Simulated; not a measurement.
# Cl4Bi2Ag2S2, BLYP: a self-consistent calculation at fixed positions

Program: an electronic-structure code (development build), plane waves with its own PAW datasets. The cell is strained, with displaced atoms. It was generated, and needn't be a real material.

## Input

Lengths are in Å, energies in eV and positions fractional. Keys for the starting density, mixing and convergence are left out.

```yaml
crystal:
  lattice:
    - [3.999981, -0.036455, 0.049275]
    - [2.062931, -6.849947, -0.15016]
    - [-0.109495, -0.224973, -8.780973]
  atoms:
    - { symbol: Cl, position: [0.382126, 0.27218, 0.454995] }
    - { symbol: Cl, position: [0.717737, 0.682956, 0.920044] }
    - { symbol: Cl, position: [0.56062, 0.711973, 0.525305] }
    - { symbol: Cl, position: [0.272107, 0.318204, 0.057853] }
    - { symbol: Bi, position: [0.292011, 0.401555, 0.745704] }
    - { symbol: Bi, position: [0.67896, 0.603297, 0.259048] }
    - { symbol: Ag, position: [0.001967, 0.00104, 0.508242] }
    - { symbol: Ag, position: [0.976485, 0.013486, 0.982254] }
    - { symbol: S, position: [0.931533, 0.131045, 0.749638] }
    - { symbol: S, position: [0.147503, 0.830061, 0.265507] }
kpoints:
  mp_grid: { grid: [5, 3, 2], shift: [0.5, 0.0, 0.5] }
magnetization:
  spin_polarized: false
scf:
  occupations: { method: gaussian, width: 0.0248 }
  lower_state_search: "off"
hamiltonian:
  pseudopotentials: { kind: paw }
  xc: blyp
total_charge: 2
basis:
  ecutwfc: 420
```

## Result

- Free energy: -46231.9553 eV per cell, -4623.1955 eV per atom (its zero depends on the PAW datasets)
- Energy extrapolated to zero smearing: -46231.9544 eV per cell
- Valence electrons: 106
- k-points at the start of the run: 15
- Spin: not polarised

Electrons near each atom are the smooth valence density's integral over a sphere (radii in Å: Cl 1.28, Bi 1.40, Ag 1.40, S 1.32). The spheres may overlap, only waves up to 11 Å⁻¹ are summed, and the values aren't ionic charges.

| Atom | Electrons |
|---|---|
| Cl 1 | 6.12 |
| Cl 2 | 6.07 |
| Cl 3 | 6.20 |
| Cl 4 | 6.07 |
| Bi 5 | 12.48 |
| Bi 6 | 12.72 |
| Ag 7 | 17.94 |
| Ag 8 | 17.92 |
| S 9 | 5.46 |
| S 10 | 5.41 |

Long-wave Fourier components of the smooth valence density, as its integral over the cell times exp(-iG·r), in electrons:

| h k l | d, Å | Re | Im |
|---|---|---|---|
| 0 0 1 | 8.770 | -2.56 | 2.99 |
| 0 1 0 | 6.824 | 12.5 | -0.65 |
| 0 1 1 | 5.526 | 13.0 | 0.96 |
| 0 1 -1 | 5.256 | -16.2 | -5.25 |
| 0 0 2 | 4.385 | 16.8 | 5.30 |
| 1 1 0 | 3.857 | 19.7 | -1.62 |
| 1 0 0 | 3.817 | 18.4 | -1.47 |
| 0 1 2 | 3.779 | 31.7 | -1.19 |
| 0 1 -2 | 3.606 | 38.4 | -3.57 |
| 1 0 -1 | 3.551 | -2.66 | -1.67 |
| 1 1 -1 | 3.544 | 8.40 | 1.15 |
| 1 1 1 | 3.518 | -15.8 | 2.99 |
| 1 0 1 | 3.452 | 13.4 | 7.85 |
| 0 2 0 | 3.412 | 17.3 | -3.89 |

This state isn't known to be the ground state.
